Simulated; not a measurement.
# Ga6Tm2, r2SCAN: a self-consistent calculation at fixed positions

Program: an electronic-structure code (development build), plane waves with its own PAW datasets. The cell is a crystal's, with a point defect. It was generated, and needn't be a real material.

## Input

Lengths are in Å, energies in eV and positions fractional. Keys for the starting density, mixing and convergence are left out.

```yaml
crystal:
  lattice:
    - [8.305306, -0.095262, -0.121707]
    - [-0.047631, 4.022748, -0.029714]
    - [-0.060854, -0.029714, 4.012278]
  atoms:
    - { symbol: Ga, position: [0.975496, 0.999973, 0.062513] }
    - { symbol: Tm, position: [0.492213, 0.004535, 0.992561] }
    - { symbol: Ga, position: [0.980863, 0.521238, 0.449049] }
    - { symbol: Ga, position: [0.513636, 0.538811, 0.456438] }
    - { symbol: Ga, position: [0.274801, 0.987763, 0.562682] }
    - { symbol: Tm, position: [0.743954, 0.990369, 0.515125] }
    - { symbol: Ga, position: [0.22394, 0.467033, 0.93586] }
    - { symbol: Ga, position: [0.742106, 0.505669, 0.030325] }
kpoints:
  mp_grid: { grid: [2, 5, 5], shift: [0.0, 0.0, 0.5] }
magnetization:
  spin_polarized: false
scf:
  occupations: { method: fermi_dirac }
  lower_state_search: standard
hamiltonian:
  pseudopotentials: { kind: paw }
  xc: r2scan
basis:
  ecutwfc: 500
```

## Result

- Free energy: -48585.4253 eV per cell, -6073.1782 eV per atom (its zero depends on the PAW datasets)
- Energy extrapolated to zero smearing: -48585.1661 eV per cell
- Valence electrons: 124
- k-points at the start of the run: 26
- Spin: not polarised

Electrons near each atom are the smooth valence density's integral over a sphere (radii in Å: Ga 1.40, Tm 1.40). The spheres may overlap, only waves up to 11 Å⁻¹ are summed, and the values aren't ionic charges.

| Atom | Electrons |
|---|---|
| Ga 1 | 12.16 |
| Tm 2 | 21.28 |
| Ga 3 | 12.22 |
| Ga 4 | 12.41 |
| Ga 5 | 12.18 |
| Tm 6 | 21.31 |
| Ga 7 | 12.08 |
| Ga 8 | 12.38 |

Long-wave Fourier components of the smooth valence density, as its integral over the cell times exp(-iG·r), in electrons:

| h k l | d, Å | Re | Im |
|---|---|---|---|
| 1 0 0 | 8.301 | -10.9 | 13.0 |
| 2 0 0 | 4.150 | 0.12 | 3.17 |
| 0 1 0 | 4.022 | 16.1 | 3.55 |
| 0 0 1 | 4.011 | -0.06 | -1.40 |
| 1 0 -1 | 3.655 | -14.2 | -4.00 |
| 1 -1 0 | 3.653 | -7.92 | 7.02 |
| 1 1 0 | 3.586 | -14.0 | 4.72 |
| 1 0 1 | 3.569 | 4.15 | -13.7 |
| 2 0 -1 | 2.928 | 12.0 | 12.7 |
| 2 -1 0 | 2.923 | 0.63 | 6.22 |
| 0 1 -1 | 2.862 | -1.37 | -12.1 |
| 2 1 0 | 2.855 | -0.45 | 11.5 |
| 2 0 1 | 2.842 | 14.1 | -15.3 |
| 0 1 1 | 2.818 | 1.44 | -1.01 |

This state isn't known to be the ground state.
